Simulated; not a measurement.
# Tl2Ca4N2, a composed functional: a self-consistent calculation at fixed positions

Program: an electronic-structure code (development build), plane waves with its own PAW datasets. The cell is a known structure type with other elements put in, then strained and with its atoms displaced. It was generated, and needn't be a real material.

## Input

Lengths are in Å, energies in eV and positions fractional. Keys for the starting density, mixing and convergence are left out.

```yaml
crystal:
  lattice:
    - [3.43373, -0.009568, -0.040702]
    - [1.744232, -9.963565, -7.9e-05]
    - [0.057262, 0.009972, -4.969388]
  atoms:
    - { symbol: Tl, position: [0.044741, 0.922492, 0.733678] }
    - { symbol: Tl, position: [0.945784, 0.075627, 0.262116] }
    - { symbol: Ca, position: [0.16936, 0.577321, 0.78587] }
    - { symbol: Ca, position: [0.753674, 0.436889, 0.255668] }
    - { symbol: "N", position: [0.785978, 0.396607, 0.753359] }
    - { symbol: "N", position: [0.25483, 0.624741, 0.228416] }
    - { symbol: Ca, position: [0.296262, 0.259924, 0.735958] }
    - { symbol: Ca, position: [0.635075, 0.744807, 0.216628] }
kpoints:
  mp_grid: { grid: [5, 2, 4], shift: [0.0, 0.5, 0.0] }
magnetization:
  spin_polarized: false
scf:
  occupations: { method: fermi_dirac, width: 0.0345 }
  lower_state_search: "off"
hamiltonian:
  pseudopotentials: { kind: paw }
  xc: { exchange: r2scan, correlation: pbe }
basis:
  ecutwfc: 500
```

## Result

- Free energy: -30974.7020 eV per cell, -3871.8378 eV per atom (its zero depends on the PAW datasets)
- Energy extrapolated to zero smearing: -30974.6983 eV per cell
- Valence electrons: 76
- k-points at the start of the run: 20
- Spin: not polarised

Electrons near each atom are the smooth valence density's integral over a sphere (radii in Å: Tl 1.40, Ca 1.40, N 1.02). The spheres may overlap, only waves up to 11 Å⁻¹ are summed, and the values aren't ionic charges.

| Atom | Electrons |
|---|---|
| Tl 1 | 11.34 |
| Tl 2 | 11.34 |
| Ca 3 | 8.64 |
| Ca 4 | 8.60 |
| N 5 | 4.88 |
| N 6 | 4.96 |
| Ca 7 | 8.81 |
| Ca 8 | 9.01 |

Long-wave Fourier components of the smooth valence density, as its integral over the cell times exp(-iG·r), in electrons:

| h k l | d, Å | Re | Im |
|---|---|---|---|
| 0 1 0 | 9.959 | -3.52 | 1.40 |
| 0 2 0 | 4.979 | 7.19 | -0.46 |
| 0 0 1 | 4.968 | 1.33 | -0.04 |
| 0 1 -1 | 4.453 | -8.73 | 3.60 |
| 0 1 1 | 4.438 | 2.25 | 2.99 |
| 0 2 -1 | 3.524 | 12.0 | -2.07 |
| 0 2 1 | 3.510 | -13.8 | -2.21 |
| 1 1 0 | 3.386 | 11.9 | -2.01 |
| 1 0 0 | 3.380 | 13.0 | -0.15 |
| 0 3 0 | 3.320 | 4.67 | -0.48 |
| 1 2 0 | 3.056 | 3.92 | 2.55 |
| 1 -1 0 | 3.042 | 7.23 | 0.82 |
| 1 1 1 | 2.828 | -13.8 | -3.77 |
| 1 0 1 | 2.826 | 15.2 | 4.99 |

This state isn't known to be the ground state.
